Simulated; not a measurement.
# U2Mn4, r2SCAN: a self-consistent calculation at fixed positions

Program: an electronic-structure code (development build), plane waves with its own PAW datasets. The cell matches entry 1522356 of the Crystallography Open Database, at 1.000 times its volume per atom.

## Input

Lengths are in Å, energies in eV and positions fractional. Keys for the starting density, mixing and convergence are left out.

```yaml
crystal:
  lattice:
    - [-2.40815, 2.6239, 3.591]
    - [2.40815, -2.6239, 3.591]
    - [2.40815, 2.6239, -3.591]
  atoms:
    - { symbol: U, position: [0.3845, 0.1345, 0.25] }
    - { symbol: U, position: [0.6155, 0.8655, 0.75] }
    - { symbol: Mn, position: [0.0, 0.0, 0.5] }
    - { symbol: Mn, position: [0.0, 0.5, 0.0] }
    - { symbol: Mn, position: [0.5, 0.5, 0.0] }
    - { symbol: Mn, position: [0.0, 0.5, 0.5] }
kpoints:
  mp_grid: { grid: [4, 5, 5], shift: [0.5, 0.5, 0.5] }
magnetization:
  spin_polarized: false
scf:
  occupations: { method: fermi_dirac }
  lower_state_search: "off"
hamiltonian:
  pseudopotentials: { kind: paw }
  xc: r2scan
basis:
  ecutwfc: 500
```

## Result

- Free energy: -43811.9887 eV per cell, -7301.9981 eV per atom (its zero depends on the PAW datasets)
- Energy extrapolated to zero smearing: -43811.7894 eV per cell
- Valence electrons: 88
- k-points at the start of the run: 50
- Spin: not polarised

Electrons near each atom are the smooth valence density's integral over a sphere (radii in Å: U 1.40, Mn 1.40). The spheres may overlap, only waves up to 11 Å⁻¹ are summed, and the values aren't ionic charges.

| Atom | Electrons |
|---|---|
| U 1 | 11.17 |
| U 2 | 11.17 |
| Mn 3 | 14.98 |
| Mn 4 | 14.98 |
| Mn 5 | 14.97 |
| Mn 6 | 14.97 |

Long-wave Fourier components of the smooth valence density, as the integral over the cell of the density times exp(-iG·r), in electrons:

| h k l | d, Å | Re | Im |
|---|---|---|---|
| 0 1 -1 | 4.237 | -11.9 | 0.00 |
| 1 0 0 | 4.237 | 11.9 | 0.00 |
| 0 1 0 | 4.000 | -13.5 | 0.00 |
| 1 0 -1 | 4.000 | -13.5 | 0.00 |
| 1 1 -1 | 3.591 | -1.75 | 0.00 |
| 1 -1 1 | 2.624 | -8.27 | 0.00 |
| 0 2 -1 | 2.524 | 7.45 | 0.00 |
| 1 1 0 | 2.524 | -7.45 | 0.00 |
| 1 1 -2 | 2.524 | 7.45 | 0.00 |
| 2 0 -1 | 2.524 | -7.45 | 0.00 |
| 1 -1 -1 | 2.408 | 6.57 | 0.00 |
| 0 1 -2 | 2.194 | -19.8 | 0.00 |
| 1 0 1 | 2.194 | -19.8 | 0.00 |
| 1 -2 1 | 2.194 | -19.8 | 0.00 |

This state isn't known to be the ground state. Spin polarisation was switched off, and a magnetic state may lie much lower.
